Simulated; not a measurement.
# Tl2, PBE: a self-consistent calculation at fixed positions

Program: an electronic-structure code (development build), plane waves with its own PAW datasets. The cell is a known structure type with other elements put in, at an estimated volume. It was generated, and needn't be a real material.

## Input

Lengths are in Å, energies in eV and positions fractional. Keys for the starting density, mixing and convergence are left out.

```yaml
crystal:
  lattice:
    - [3.342915, 0.0, 0.0]
    - [-1.671458, 2.895052, 0.0]
    - [0.0, 0.0, 6.205649]
  atoms:
    - { symbol: Tl, position: [0.33333, 0.66667, 0.25] }
    - { symbol: Tl, position: [0.66666, 0.33333, 0.75] }
kpoints:
  mp_grid: { grid: [6, 6, 3], shift: [0.0, 0.0, 0.0] }
magnetization:
  spin_polarized: false
scf:
  occupations: { method: fermi_dirac, width: 0.0542 }
  lower_state_search: "off"
hamiltonian:
  pseudopotentials: { kind: paw }
  xc: pbe
basis:
  ecutwfc: 420
```

## Result

- Free energy: -22888.1293 eV per cell, -11444.0647 eV per atom (its zero depends on the PAW datasets)
- Energy extrapolated to zero smearing: -22888.1166 eV per cell
- Valence electrons: 26
- k-points at the start of the run: 14
- Spin: not polarised

Electrons near each atom are the smooth valence density's integral over a sphere (radii in Å: Tl 1.40). The spheres may overlap, only waves up to 11 Å⁻¹ are summed, and the values aren't ionic charges.

| Atom | Electrons |
|---|---|
| Tl 1 | 11.23 |
| Tl 2 | 11.23 |

Long-wave Fourier components of the smooth valence density, as its integral over the cell times exp(-iG·r), in electrons:

| h k l | d, Å | Re | Im |
|---|---|---|---|
| 0 0 2 | 3.103 | -14.3 | 0.00 |
| 0 1 0 | 2.895 | -6.61 | 0.00 |
| 1 0 0 | 2.895 | -6.61 | 0.00 |
| 1 -1 0 | 2.895 | -6.61 | 0.00 |
| 0 1 1 | 2.624 | 10.2 | 0.00 |
| 0 1 -1 | 2.624 | -10.2 | 0.00 |
| 1 0 1 | 2.624 | -10.2 | 0.00 |
| 1 0 -1 | 2.624 | 10.2 | 0.00 |
| 1 -1 1 | 2.624 | 10.2 | 0.00 |
| 1 -1 -1 | 2.624 | -10.2 | 0.00 |
| 0 1 2 | 2.117 | 4.24 | 0.00 |
| 0 1 -2 | 2.117 | 4.24 | 0.00 |
| 1 0 2 | 2.117 | 4.24 | 0.00 |
| 1 0 -2 | 2.117 | 4.24 | 0.00 |

This state isn't known to be the ground state.
